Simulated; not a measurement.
# BiKS2, PBEsol: a self-consistent calculation at fixed positions

Program: an electronic-structure code (development build), plane waves with its own PAW datasets. The cell is a known structure type with other elements put in, then strained and with its atoms displaced. It was generated, and needn't be a real material.

## Input

Lengths are in Å, energies in eV and positions fractional. Keys for the starting density, mixing and convergence are left out.

```yaml
crystal:
  lattice:
    - [4.16591, -0.002738, 0.010837]
    - [-2.085326, 3.618828, 0.056706]
    - [-2.064237, 1.336316, 7.535873]
  atoms:
    - { symbol: Bi, position: [0.541091, 0.483135, 0.51332] }
    - { symbol: K, position: [0.006252, 0.97856, 0.008522] }
    - { symbol: S, position: [0.189194, 0.793193, 0.693994] }
    - { symbol: S, position: [0.683447, 0.134394, 0.253776] }
kpoints:
  mp_grid: { grid: [5, 5, 3], shift: [0.5, 0.0, 0.0] }
magnetization:
  spin_polarized: false
scf:
  occupations: { method: fermi_dirac }
  lower_state_search: "off"
hamiltonian:
  pseudopotentials: { kind: paw }
  xc: pbesol
basis:
  ecutwfc: 420
```

## Result

- Free energy: -15530.2969 eV per cell, -3882.5742 eV per atom (its zero depends on the PAW datasets)
- Energy extrapolated to zero smearing: -15530.2967 eV per cell
- Valence electrons: 36
- k-points at the start of the run: 38
- Spin: not polarised

Electrons near each atom are the smooth valence density's integral over a sphere (radii in Å: Bi 1.40, K 1.40, S 1.32). The spheres may overlap, only waves up to 11 Å⁻¹ are summed, and the values aren't ionic charges.

| Atom | Electrons |
|---|---|
| Bi 1 | 12.64 |
| K 2 | 7.87 |
| S 3 | 5.30 |
| S 4 | 5.18 |

Long-wave Fourier components of the smooth valence density, as the integral over the cell of the density times exp(-iG·r), in electrons:

| h k l | d, Å | Re | Im |
|---|---|---|---|
| 0 0 1 | 7.517 | -7.17 | 0.24 |
| 0 0 2 | 3.759 | 8.92 | -4.39 |
| 1 0 0 | 3.574 | -3.15 | 1.99 |
| 1 -1 -1 | 3.574 | -5.06 | 1.79 |
| 0 1 0 | 3.551 | -0.16 | 0.54 |
| 0 1 1 | 3.478 | 8.82 | -1.75 |
| 1 -1 0 | 3.427 | 8.20 | -5.12 |
| 1 0 -1 | 3.414 | 8.22 | -2.94 |
| 1 0 1 | 3.069 | 17.3 | -0.20 |
| 1 -1 -2 | 3.059 | 18.4 | -2.75 |
| 0 1 -1 | 2.997 | 16.7 | 2.68 |
| 0 1 2 | 2.870 | -3.10 | 0.27 |
| 1 -1 1 | 2.802 | 0.73 | 3.05 |
| 1 0 -2 | 2.788 | -0.78 | 1.10 |

This state isn't known to be the ground state.
